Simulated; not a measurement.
# Br2O2Be2, revPBE: a self-consistent calculation at fixed positions

Program: an electronic-structure code (development build), plane waves with its own PAW datasets. The cell is a known structure type with other elements put in, at an estimated volume. It was generated, and needn't be a real material.

## Input

Lengths are in Å, energies in eV and positions fractional. Keys for the starting density, mixing and convergence are left out.

```yaml
crystal:
  lattice:
    - [3.67398, 0.0, 0.0]
    - [0.0, 3.67398, 0.0]
    - [0.0, 0.0, 6.227397]
  atoms:
    - { symbol: Br, position: [0.0, 0.5, 0.635] }
    - { symbol: Br, position: [0.5, 0.0, 0.365] }
    - { symbol: O, position: [0.0, 0.0, 0.0] }
    - { symbol: O, position: [0.5, 0.5, 0.0] }
    - { symbol: Be, position: [0.0, 0.5, 0.18] }
    - { symbol: Be, position: [0.5, 0.0, 0.82] }
kpoints:
  mp_grid: { grid: [5, 5, 3], shift: [0.5, 0.5, 0.0] }
magnetization:
  spin_polarized: false
scf:
  occupations: { method: fermi_dirac }
  lower_state_search: "off"
hamiltonian:
  pseudopotentials: { kind: paw }
  xc: revpbe
basis:
  ecutwfc: 420
```

## Result

- Free energy: -6894.9344 eV per cell, -1149.1557 eV per atom (its zero depends on the PAW datasets)
- Energy extrapolated to zero smearing: -6894.8279 eV per cell
- Valence electrons: 30
- k-points at the start of the run: 12
- Spin: not polarised

Electrons near each atom are the smooth valence density's integral over a sphere (radii in Å: Br 1.40, O 0.95, Be 1.31). The spheres may overlap, only waves up to 11 Å⁻¹ are summed, and the values aren't ionic charges.

| Atom | Electrons |
|---|---|
| Br 1 | 6.01 |
| Br 2 | 6.01 |
| O 3 | 5.43 |
| O 4 | 5.43 |
| Be 5 | 1.27 |
| Be 6 | 1.27 |

Long-wave Fourier components of the smooth valence density, as its integral over the cell times exp(-iG·r), in electrons:

| h k l | d, Å | Re | Im |
|---|---|---|---|
| 0 0 1 | 6.227 | 4.97 | 0.00 |
| 0 1 1 | 3.164 | 0.00 | -3.92 |
| 0 1 -1 | 3.164 | 0.00 | 3.92 |
| 1 0 1 | 3.164 | 0.00 | 3.92 |
| 1 0 -1 | 3.164 | 0.00 | -3.92 |
| 0 0 2 | 3.114 | 7.91 | 0.00 |
| 1 1 0 | 2.598 | 3.52 | 0.00 |
| 1 -1 0 | 2.598 | 3.52 | 0.00 |
| 1 1 1 | 2.398 | 9.42 | 0.00 |
| 1 1 -1 | 2.398 | 9.42 | 0.00 |
| 1 -1 1 | 2.398 | 9.42 | 0.00 |
| 1 -1 -1 | 2.398 | 9.42 | 0.00 |
| 0 1 2 | 2.375 | 0.00 | 3.41 |
| 0 1 -2 | 2.375 | 0.00 | -3.41 |

This state isn't known to be the ground state.
